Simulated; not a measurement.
# KH, PBE0: a self-consistent calculation at fixed positions

Program: an electronic-structure code (development build), plane waves with its own PAW datasets. The cell is a known structure type with other elements put in, at an estimated volume. It was generated, and needn't be a real material.

## Input

Lengths are in Å, energies in eV and positions fractional. Keys for the starting density, mixing and convergence are left out.

```yaml
crystal:
  lattice:
    - [0.0, 2.841619, 2.841619]
    - [2.841619, 0.0, 2.841619]
    - [2.841619, 2.841619, 0.0]
  atoms:
    - { symbol: K, position: [0.0, 0.0, 0.0] }
    - { symbol: H, position: [0.5, 0.5, 0.5] }
kpoints:
  mp_grid: { grid: [3, 3, 3], shift: [0, 0, 0] }
magnetization:
  spin_polarized: false
scf:
  occupations: { method: cold, width: 0.2106 }
hamiltonian:
  pseudopotentials: { kind: paw }
  xc: pbe0
basis:
  ecutwfc: 420
```

## Result

The hybrid ran on the mesh above. Its free energy and density were then corrected to a 6×6×6 mesh, by adding the change that a PBE run showed between the two meshes.

- Free energy: -1555.2444 eV per cell, -777.6222 eV per atom (its zero depends on the PAW datasets)
- Valence electrons: 10
- k-points at the start of the run: 4
- Spin: not polarised

Electrons near each atom are the smooth valence density's integral over a sphere (radii in Å: K 1.40, H 0.66). The spheres may overlap, only waves up to 11 Å⁻¹ are summed, and the values aren't ionic charges.

| Atom | Electrons |
|---|---|
| K 1 | 7.83 |
| H 2 | 0.61 |

Long-wave Fourier components of the smooth valence density, as its integral over the cell times exp(-iG·r), in electrons:

| h k l | d, Å | Re | Im |
|---|---|---|---|
| 0 0 1 | 3.281 | 4.53 | 0.00 |
| 0 1 0 | 3.281 | 4.53 | 0.00 |
| 1 0 0 | 3.281 | 4.53 | 0.00 |
| 1 1 1 | 3.281 | 4.53 | 0.00 |
| 0 1 1 | 2.842 | 5.64 | 0.00 |
| 1 0 1 | 2.842 | 5.64 | 0.00 |
| 1 1 0 | 2.842 | 5.64 | 0.00 |
| 1 2 1 | 2.009 | 3.41 | 0.00 |
| 2 1 1 | 2.009 | 3.41 | 0.00 |
| 0 1 -1 | 2.009 | 3.41 | 0.00 |
| 1 0 -1 | 2.009 | 3.41 | 0.00 |
| 1 1 2 | 2.009 | 3.41 | 0.00 |
| 1 -1 0 | 2.009 | 3.41 | 0.00 |
| 0 1 2 | 1.714 | 1.77 | 0.00 |

This state isn't known to be the ground state.
